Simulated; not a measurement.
# V2P2Sm, PBE +U: a self-consistent calculation at fixed positions

Program: an electronic-structure code (development build), plane waves with its own PAW datasets. The cell is a known structure type with other elements put in, at an estimated volume. It was generated, and needn't be a real material.

## Input

Lengths are in Å, energies in eV and positions fractional. Keys for the starting density, mixing and convergence are left out.

```yaml
crystal:
  lattice:
    - [0.0, 4.01517262, 0.0]
    - [4.01517262, 0.0, 0.0]
    - [2.00758631, 2.00758631, -4.88899547]
  atoms:
    - { symbol: V, position: [0.75, 0.25, 0.5], spin: 2.0 }
    - { symbol: V, position: [0.25, 0.75, 0.5], spin: 2.0 }
    - { symbol: P, position: [0.375, 0.375, 0.25] }
    - { symbol: P, position: [0.625, 0.625, 0.75] }
    - { symbol: Sm, position: [0.0, 0.0, 0.0], spin: 5.0 }
kpoints:
  mp_grid: { grid: [5, 5, 4], shift: [0.5, 0.5, 0.5] }
magnetization:
  spin_polarized: true
scf:
  occupations: { method: fermi_dirac }
hamiltonian:
  pseudopotentials: { kind: paw }
  xc: pbe
  hubbard:
    projectors: all-electron-ortho-atomic
    sites:
      - { species: Sm, l: f, u: 4.54, j: 0.89 }
      - { species: V, l: d, u: 4.53, j: 0.9 }
basis:
  ecutwfc: 420
```

## Result

- Free energy: -15577.2042 eV per cell, -3115.4408 eV per atom (its zero depends on the PAW datasets)
- Energy extrapolated to zero smearing: -15577.1404 eV per cell
- Valence electrons: 52
- k-points at the start of the run: 50 (the crystal's symmetry wasn't imposed)
- Spin: collinear
- Total spin moment of the cell: about 5.6 μB

Electrons near each atom are the smooth valence density's integral over a sphere (radii in Å: V 1.40, P 1.39, Sm 1.40). The spheres may overlap, only waves up to 11 Å⁻¹ are summed, and the values aren't ionic charges. The spin moments are the program's own, from other spheres that don't overlap.

| Atom | Electrons | Spin moment, μB |
|---|---|---|
| V 1 | 12.66 | -2.04 |
| V 2 | 12.67 | 2.08 |
| P 3 | 5.09 | -0.02 |
| P 4 | 5.09 | -0.02 |
| Sm 5 | 13.81 | 5.37 |

Long-wave Fourier components of the smooth valence density, as its integral over the cell times exp(-iG·r), in electrons:

| h k l | d, Å | Re | Im |
|---|---|---|---|
| 0 0 1 | 4.889 | -9.42 | 0.00 |
| 0 1 0 | 3.714 | 6.73 | 0.01 |
| 0 1 1 | 3.714 | 6.74 | 0.00 |
| 1 0 0 | 3.714 | 6.74 | 0.00 |
| 1 0 1 | 3.714 | 6.73 | 0.01 |
| 1 1 1 | 2.839 | -4.76 | 0.01 |
| 1 -1 0 | 2.839 | -4.72 | 0.00 |
| 0 1 2 | 2.530 | 8.87 | 0.01 |
| 0 1 -1 | 2.530 | 8.85 | 0.00 |
| 1 0 2 | 2.530 | 8.85 | 0.00 |
| 1 0 -1 | 2.530 | 8.87 | 0.01 |
| 1 1 0 | 2.455 | 21.1 | 0.01 |
| 1 1 2 | 2.455 | 21.1 | 0.01 |
| 1 -1 1 | 2.455 | 21.1 | 0.00 |

This state isn't known to be the ground state. An open f shell has many self-consistent states, and a run often ends in a higher one.
